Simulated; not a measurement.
# CrSrO3, HSE06: a self-consistent calculation at fixed positions

Program: an electronic-structure code (development build), plane waves with its own PAW datasets. The cell is a known structure type with other elements put in, at an estimated volume. It was generated, and needn't be a real material.

## Input

Lengths are in Å, energies in eV and positions fractional. Keys for the starting density, mixing and convergence are left out.

```yaml
crystal:
  lattice:
    - [4.020602, 0.0, 0.0]
    - [0.0, 4.020602, 0.0]
    - [0.0, 0.0, 4.020602]
  atoms:
    - { symbol: Cr, position: [0.0, 0.0, 0.0], spin: 3.0 }
    - { symbol: Sr, position: [0.5, 0.5, 0.5], spin: 0.0 }
    - { symbol: O, position: [0.5, 0.0, 0.0], spin: 0.0 }
    - { symbol: O, position: [0.0, 0.5, 0.0], spin: 0.0 }
    - { symbol: O, position: [0.0, 0.0, 0.5], spin: 0.0 }
kpoints:
  mp_grid: { grid: [3, 3, 3], shift: [0, 0, 0] }
magnetization:
  spin_polarized: true
scf:
  occupations: { method: fermi_dirac, width: 0.0444 }
hamiltonian:
  pseudopotentials: { kind: paw }
  xc: hse06
basis:
  ecutwfc: 420
```

## Result

The hybrid ran on the mesh above. Its free energy and density were then corrected to a 5×5×5 mesh, by adding the change that a PBE run showed between the two meshes.

- Free energy: -8628.8122 eV per cell, -1725.7624 eV per atom (its zero depends on the PAW datasets)
- Valence electrons: 42
- Spin: collinear
- Total spin moment of the cell: about 2.0 μB

Electrons near each atom are the smooth valence density's integral over a sphere (radii in Å: Cr 1.40, Sr 1.40, O 0.95). The spheres may overlap, only waves up to 11 Å⁻¹ are summed, and the values aren't ionic charges. The spin moments are the program's own, from other spheres that don't overlap.

| Atom | Electrons | Spin moment, μB |
|---|---|---|
| Cr 1 | 13.69 | 1.89 |
| Sr 2 | 7.96 | 0.00 |
| O 3 | 5.66 | -0.06 |
| O 4 | 5.66 | -0.06 |
| O 5 | 5.66 | -0.06 |

Long-wave Fourier components of the smooth valence density, as its integral over the cell times exp(-iG·r), in electrons:

| h k l | d, Å | Re | Im |
|---|---|---|---|
| 0 0 1 | 4.021 | 9.70 | 0.00 |
| 0 1 0 | 4.021 | 9.70 | 0.00 |
| 1 0 0 | 4.021 | 9.70 | 0.00 |
| 0 1 1 | 2.843 | 8.76 | 0.00 |
| 0 1 -1 | 2.843 | 8.70 | 0.00 |
| 1 0 1 | 2.843 | 8.76 | 0.00 |
| 1 0 -1 | 2.843 | 8.70 | 0.00 |
| 1 1 0 | 2.843 | 8.76 | 0.00 |
| 1 -1 0 | 2.843 | 8.70 | 0.00 |
| 1 1 1 | 2.321 | -6.56 | 0.00 |
| 1 1 -1 | 2.321 | -6.54 | 0.00 |
| 1 -1 1 | 2.321 | -6.54 | 0.00 |
| 1 -1 -1 | 2.321 | -6.54 | 0.00 |
| 0 0 2 | 2.010 | 17.9 | 0.00 |

This state isn't known to be the ground state. A hybrid can settle in a wrong state on a partly filled d or f shell, so these values are doubtful.
